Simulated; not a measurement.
# La2Pd2K2O6, revPBE: a self-consistent calculation at fixed positions

Program: an electronic-structure code (development build), plane waves with its own PAW datasets. The cell is a slab in vacuum. It was generated, and needn't be a real material.

## Input

Lengths are in Å, energies in eV and positions fractional. Keys for the starting density, mixing and convergence are left out.

```yaml
crystal:
  lattice:
    - [3.965013, 0.0, 0.0]
    - [-0.058728, -7.382803, 0.0]
    - [0.0, 0.0, 16.398645]
  atoms:
    - { symbol: La, position: [0.255165, 0.117522, 0.312394] }
    - { symbol: La, position: [0.253808, 0.127157, 0.07792] }
    - { symbol: Pd, position: [0.745869, 0.355983, 0.198163] }
    - { symbol: Pd, position: [0.751382, 0.890255, 0.192669] }
    - { symbol: K, position: [0.254145, 0.608715, 0.085891] }
    - { symbol: K, position: [0.242395, 0.625219, 0.308809] }
    - { symbol: O, position: [0.759492, 0.90091, 0.064158] }
    - { symbol: O, position: [0.733838, 0.337932, 0.325233] }
    - { symbol: O, position: [0.251193, 0.907651, 0.193574] }
    - { symbol: O, position: [0.241764, 0.322988, 0.201556] }
    - { symbol: O, position: [0.745528, 0.910481, 0.310666] }
    - { symbol: O, position: [0.752307, 0.33147, 0.07436] }
kpoints:
  mp_grid: { grid: [5, 3, 1], shift: [0.0, 0.0, 0.0] }
magnetization:
  spin_polarized: false
scf:
  occupations: { method: fermi_dirac, width: 0.1179 }
  lower_state_search: "off"
hamiltonian:
  pseudopotentials: { kind: paw }
  xc: revpbe
basis:
  ecutwfc: 420
```

## Result

- Free energy: -32971.2144 eV per cell, -2747.6012 eV per atom (its zero depends on the PAW datasets)
- Energy extrapolated to zero smearing: -32971.1794 eV per cell
- Valence electrons: 112
- k-points at the start of the run: 8
- Spin: not polarised

Electrons near each atom are the smooth valence density's integral over a sphere (radii in Å: La 1.40, Pd 1.40, K 1.40, O 0.95). The spheres may overlap, only waves up to 11 Å⁻¹ are summed, and the values aren't ionic charges.

| Atom | Electrons |
|---|---|
| La 1 | 8.26 |
| La 2 | 8.22 |
| Pd 3 | 17.65 |
| Pd 4 | 17.75 |
| K 5 | 7.87 |
| K 6 | 7.86 |
| O 7 | 5.56 |
| O 8 | 5.58 |
| O 9 | 5.73 |
| O 10 | 5.73 |
| O 11 | 5.66 |
| O 12 | 5.62 |

Long-wave Fourier components of the smooth valence density, as its integral over the cell times exp(-iG·r), in electrons:

| h k l | d, Å | Re | Im |
|---|---|---|---|
| 0 0 1 | 16.399 | 31.3 | -88.0 |
| 0 0 2 | 8.199 | -39.1 | -31.5 |
| 0 1 0 | 7.383 | 9.68 | -9.83 |
| 0 1 1 | 6.732 | -4.32 | -9.40 |
| 0 1 -1 | 6.732 | 10.8 | 5.13 |
| 0 1 2 | 5.487 | -4.96 | 0.20 |
| 0 1 -2 | 5.487 | -1.16 | 6.07 |
| 0 0 3 | 5.466 | -7.93 | 5.65 |
| 0 1 3 | 4.393 | -0.57 | 1.75 |
| 0 1 -3 | 4.393 | -1.39 | -0.93 |
| 0 0 4 | 4.100 | -0.41 | -7.06 |
| 1 0 0 | 3.965 | -0.50 | 14.4 |
| 1 0 1 | 3.854 | 13.3 | 5.61 |
| 1 0 -1 | 3.854 | -12.6 | 4.59 |

This state isn't known to be the ground state.
